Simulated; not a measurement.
# Cr3Al12, a composed functional: a self-consistent calculation at fixed positions

Program: an electronic-structure code (development build), plane waves with its own PAW datasets. The cell is disordered. It was generated, and needn't be a real material.

## Input

Lengths are in Å, energies in eV and positions fractional. Keys for the starting density, mixing and convergence are left out.

```yaml
crystal:
  lattice:
    - [5.983343, 0.93738, -0.620641]
    - [-0.451954, 6.925217, -0.609636]
    - [0.631009, -0.941664, 5.560251]
  atoms:
    - { symbol: Cr, position: [0.661469, 0.103132, 0.406635] }
    - { symbol: Cr, position: [0.10223, 0.385476, 0.353362] }
    - { symbol: Al, position: [0.065501, 0.036062, 0.469463] }
    - { symbol: Cr, position: [0.635889, 0.402571, 0.809808] }
    - { symbol: Al, position: [0.531336, 0.399023, 0.24874] }
    - { symbol: Al, position: [0.286348, 0.582011, 0.032481] }
    - { symbol: Al, position: [0.642104, 0.860752, 0.857941] }
    - { symbol: Al, position: [0.354696, 0.616025, 0.624723] }
    - { symbol: Al, position: [0.613058, 0.747949, 0.411846] }
    - { symbol: Al, position: [0.104182, 0.901142, 0.825748] }
    - { symbol: Al, position: [0.382845, 0.11429, 0.743368] }
    - { symbol: Al, position: [0.85144, 0.178393, 0.044744] }
    - { symbol: Al, position: [0.05196, 0.34582, 0.788938] }
    - { symbol: Al, position: [0.354456, 0.926143, 0.171308] }
    - { symbol: Al, position: [0.896024, 0.629946, 0.109524] }
kpoints:
  mp_grid: { grid: [3, 3, 4], shift: [0.0, 0.5, 0.5] }
magnetization:
  spin_polarized: false
scf:
  occupations: { method: fermi_dirac }
  lower_state_search: "off"
hamiltonian:
  pseudopotentials: { kind: paw }
  xc:
    exchange: { pbe: { weight: 1.0, kappa: 0.547, mu: 0.1933 } }
    correlation: pbesol
basis:
  ecutwfc: 420
```

## Result

- Free energy: -16504.2621 eV per cell, -1100.2841 eV per atom (its zero depends on the PAW datasets)
- Energy extrapolated to zero smearing: -16504.0353 eV per cell
- Valence electrons: 78
- k-points at the start of the run: 18
- Spin: not polarised

Electrons near each atom are the smooth valence density's integral over a sphere (radii in Å: Cr 1.40, Al 1.40). The spheres may overlap, only waves up to 11 Å⁻¹ are summed, and the values aren't ionic charges.

| Atom | Electrons |
|---|---|
| Cr 1 | 13.51 |
| Cr 2 | 13.27 |
| Al 3 | 2.49 |
| Cr 4 | 13.54 |
| Al 5 | 2.56 |
| Al 6 | 2.70 |
| Al 7 | 2.35 |
| Al 8 | 2.61 |
| Al 9 | 2.57 |
| Al 10 | 2.50 |
| Al 11 | 2.46 |
| Al 12 | 2.53 |
| Al 13 | 2.63 |
| Al 14 | 2.60 |
| Al 15 | 2.40 |

Long-wave Fourier components of the smooth valence density, as its integral over the cell times exp(-iG·r), in electrons:

| h k l | d, Å | Re | Im |
|---|---|---|---|
| 0 1 0 | 6.699 | -8.11 | -20.3 |
| 1 0 0 | 6.058 | -5.92 | 9.49 |
| 0 0 1 | 5.482 | -9.50 | -3.97 |
| 0 1 -1 | 4.907 | -3.69 | 13.1 |
| 1 1 0 | 4.728 | 2.06 | 5.34 |
| 1 -1 0 | 4.290 | -11.0 | 5.61 |
| 1 0 1 | 4.085 | -7.55 | -9.34 |
| 1 0 -1 | 4.046 | 3.90 | 9.04 |
| 1 1 -1 | 3.936 | 1.62 | -24.7 |
| 0 1 1 | 3.791 | -8.93 | 2.03 |
| 1 -1 1 | 3.701 | 26.1 | -5.17 |
| 0 2 0 | 3.349 | 8.11 | 9.34 |
| 1 1 1 | 3.307 | 15.5 | 7.62 |
| 0 2 -1 | 3.256 | 4.59 | 5.55 |

This state isn't known to be the ground state.
